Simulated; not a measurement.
# ZrInAu2, PBE: a self-consistent calculation at fixed positions

Program: an electronic-structure code (development build), plane waves with its own PAW datasets. The cell is strained, with displaced atoms. It was generated, and needn't be a real material.

## Input

Lengths are in Å, energies in eV and positions fractional. Keys for the starting density, mixing and convergence are left out.

```yaml
crystal:
  lattice:
    - [0.024537, 3.401986, 3.512284]
    - [3.355885, 0.043214, 3.493606]
    - [3.333933, 3.361356, 0.065166]
  atoms:
    - { symbol: Zr, position: [0.494241, 0.531586, 0.476575] }
    - { symbol: In, position: [0.033437, 0.948181, 0.992875] }
    - { symbol: Au, position: [0.205292, 0.266093, 0.253809] }
    - { symbol: Au, position: [0.769647, 0.706441, 0.74635] }
kpoints:
  mp_grid: { grid: [5, 5, 5], shift: [0.0, 0.0, 0.0] }
magnetization:
  spin_polarized: false
scf:
  occupations: { method: fermi_dirac }
  lower_state_search: "off"
hamiltonian:
  pseudopotentials: { kind: paw }
  xc: pbe
basis:
  ecutwfc: 420
```

## Result

- Free energy: -36081.8373 eV per cell, -9020.4593 eV per atom (its zero depends on the PAW datasets)
- Energy extrapolated to zero smearing: -36081.8049 eV per cell
- Valence electrons: 63
- k-points at the start of the run: 63
- Spin: not polarised

Electrons near each atom are the smooth valence density's integral over a sphere (radii in Å: Zr 1.40, In 1.40, Au 1.40). The spheres may overlap, only waves up to 11 Å⁻¹ are summed, and the values aren't ionic charges.

| Atom | Electrons |
|---|---|
| Zr 1 | 9.99 |
| In 2 | 11.57 |
| Au 3 | 17.99 |
| Au 4 | 17.97 |

Long-wave Fourier components of the smooth valence density, as its integral over the cell times exp(-iG·r), in electrons:

| h k l | d, Å | Re | Im |
|---|---|---|---|
| 1 1 1 | 3.960 | 1.69 | 1.65 |
| 1 0 0 | 3.922 | 7.04 | -1.75 |
| 0 1 0 | 3.895 | -3.98 | 4.01 |
| 0 0 1 | 3.862 | 1.00 | -0.71 |
| 1 1 0 | 3.469 | -10.7 | -4.50 |
| 1 0 1 | 3.359 | -10.5 | -2.11 |
| 0 1 1 | 3.332 | -10.7 | 0.48 |
| 2 1 1 | 2.443 | 28.5 | 4.24 |
| 1 2 1 | 2.420 | 27.3 | 6.42 |
| 1 0 -1 | 2.387 | 27.7 | -0.56 |
| 0 1 -1 | 2.384 | 27.7 | 1.76 |
| 1 1 2 | 2.366 | 27.8 | 4.70 |
| 1 -1 0 | 2.365 | 25.8 | -2.15 |
| 2 2 1 | 2.100 | 1.54 | 2.05 |

This state isn't known to be the ground state.
